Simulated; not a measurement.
# ZrBa2Cu2S5, revPBE: a self-consistent calculation at fixed positions

Program: an electronic-structure code (development build), plane waves with its own PAW datasets. The cell is a known structure type with other elements put in, at an estimated volume. It was generated, and needn't be a real material.

## Input

Lengths are in Å, energies in eV and positions fractional. Keys for the starting density, mixing and convergence are left out.

```yaml
crystal:
  lattice:
    - [0.0, 4.007766, 0.0]
    - [6.602653, -2.003883, 0.0]
    - [-2.625102, 2.003883, -8.194717]
  atoms:
    - { symbol: Zr, position: [0.0, 0.0, 0.0] }
    - { symbol: Ba, position: [0.17549, 0.65858, 0.3076] }
    - { symbol: Ba, position: [0.82451, 0.34142, 0.6924] }
    - { symbol: Cu, position: [0.55513, 0.81054, 0.70028] }
    - { symbol: Cu, position: [0.44487, 0.18946, 0.29972] }
    - { symbol: S, position: [0.14893, 0.9839, 0.68604] }
    - { symbol: S, position: [0.85107, 0.0161, 0.31396] }
    - { symbol: S, position: [0.38445, 0.70392, 0.93502] }
    - { symbol: S, position: [0.61555, 0.29608, 0.06498] }
    - { symbol: S, position: [0.5, 0.5, 0.5] }
kpoints:
  mp_grid: { grid: [5, 3, 3], shift: [0.0, 0.5, 0.0] }
magnetization:
  spin_polarized: false
scf:
  occupations: { method: fermi_dirac, width: 0.1303 }
  lower_state_search: "off"
hamiltonian:
  pseudopotentials: { kind: paw }
  xc: revpbe
basis:
  ecutwfc: 420
```

## Result

- Free energy: -33895.8409 eV per cell, -3389.5841 eV per atom (its zero depends on the PAW datasets)
- Energy extrapolated to zero smearing: -33895.8060 eV per cell
- Valence electrons: 100
- k-points at the start of the run: 23
- Spin: not polarised

Electrons near each atom are the smooth valence density's integral over a sphere (radii in Å: Zr 1.40, Ba 1.40, Cu 1.40, S 1.32). The spheres may overlap, only waves up to 11 Å⁻¹ are summed, and the values aren't ionic charges.

| Atom | Electrons |
|---|---|
| Zr 1 | 9.79 |
| Ba 2 | 7.42 |
| Ba 3 | 7.42 |
| Cu 4 | 18.80 |
| Cu 5 | 18.80 |
| S 6 | 5.45 |
| S 7 | 5.45 |
| S 8 | 5.38 |
| S 9 | 5.38 |
| S 10 | 5.58 |

Long-wave Fourier components of the smooth valence density, as its integral over the cell times exp(-iG·r), in electrons:

| h k l | d, Å | Re | Im |
|---|---|---|---|
| 0 0 1 | 8.195 | -6.31 | 0.00 |
| 0 1 0 | 6.288 | 16.9 | 0.00 |
| 0 1 -1 | 5.940 | 31.2 | 0.00 |
| 0 1 1 | 4.384 | -18.7 | 0.00 |
| 0 0 2 | 4.097 | -22.7 | 0.00 |
| 0 1 -2 | 4.043 | -15.6 | 0.00 |
| 1 0 0 | 3.797 | -23.0 | 0.00 |
| 1 -1 1 | 3.797 | -23.0 | 0.00 |
| 1 0 1 | 3.645 | 0.90 | 0.00 |
| 1 -1 0 | 3.645 | 0.90 | 0.00 |
| 0 2 -1 | 3.290 | 30.5 | 0.00 |
| 1 0 -1 | 3.276 | 21.5 | 0.00 |
| 1 -1 2 | 3.276 | 21.5 | 0.00 |
| 0 2 0 | 3.144 | -14.6 | 0.00 |

This state isn't known to be the ground state.
